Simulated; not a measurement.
# KAuSn3, r2SCAN: a self-consistent calculation at fixed positions

Program: an electronic-structure code (development build), plane waves with its own PAW datasets. The cell is a known structure type with other elements put in, at an estimated volume. It was generated, and needn't be a real material.

## Input

Lengths are in Å, energies in eV and positions fractional. Keys for the starting density, mixing and convergence are left out.

```yaml
crystal:
  lattice:
    - [0.0, 4.93983, 0.0]
    - [4.93983, 0.0, 0.0]
    - [2.469915, 2.469915, -5.491352]
  atoms:
    - { symbol: K, position: [0.0, 0.0, 0.0] }
    - { symbol: Au, position: [0.35808, 0.35808, 0.28384] }
    - { symbol: Sn, position: [0.60039, 0.60039, 0.79922] }
    - { symbol: Sn, position: [0.24971, 0.74971, 0.50058] }
    - { symbol: Sn, position: [0.74971, 0.24971, 0.50058] }
kpoints:
  mp_grid: { grid: [4, 4, 4], shift: [0.0, 0.0, 0.0] }
magnetization:
  spin_polarized: false
scf:
  occupations: { method: gaussian, width: 0.0545 }
  lower_state_search: "off"
hamiltonian:
  pseudopotentials: { kind: paw }
  xc: r2scan
basis:
  ecutwfc: 500
```

## Result

- Free energy: -32823.2431 eV per cell, -6564.6486 eV per atom (its zero depends on the PAW datasets)
- Energy extrapolated to zero smearing: -32823.2412 eV per cell
- Valence electrons: 70
- k-points at the start of the run: 13
- Spin: not polarised

Electrons near each atom are the smooth valence density's integral over a sphere (radii in Å: K 1.40, Au 1.40, Sn 1.40). The spheres may overlap, only waves up to 11 Å⁻¹ are summed, and the values aren't ionic charges.

| Atom | Electrons |
|---|---|
| K 1 | 7.85 |
| Au 2 | 18.00 |
| Sn 3 | 12.32 |
| Sn 4 | 12.26 |
| Sn 5 | 12.26 |

Long-wave Fourier components of the smooth valence density, as its integral over the cell times exp(-iG·r), in electrons:

| h k l | d, Å | Re | Im |
|---|---|---|---|
| 0 0 1 | 5.491 | -15.8 | -4.82 |
| 0 1 0 | 4.505 | -11.6 | -5.53 |
| 0 1 1 | 4.505 | -11.6 | 5.53 |
| 1 0 0 | 4.505 | -11.6 | -5.53 |
| 1 0 1 | 4.505 | -11.6 | 5.53 |
| 1 1 1 | 3.493 | 9.64 | 0.00 |
| 1 -1 0 | 3.493 | 9.64 | 0.00 |
| 1 1 0 | 2.947 | 20.9 | 3.68 |
| 1 1 2 | 2.947 | 20.9 | -3.68 |
| 1 -1 1 | 2.947 | 20.9 | -3.68 |
| 1 -1 -1 | 2.947 | 20.9 | 3.68 |
| 0 1 2 | 2.941 | 17.8 | -2.44 |
| 0 1 -1 | 2.941 | 17.8 | 2.44 |
| 1 0 2 | 2.941 | 17.8 | -2.44 |

This state isn't known to be the ground state.
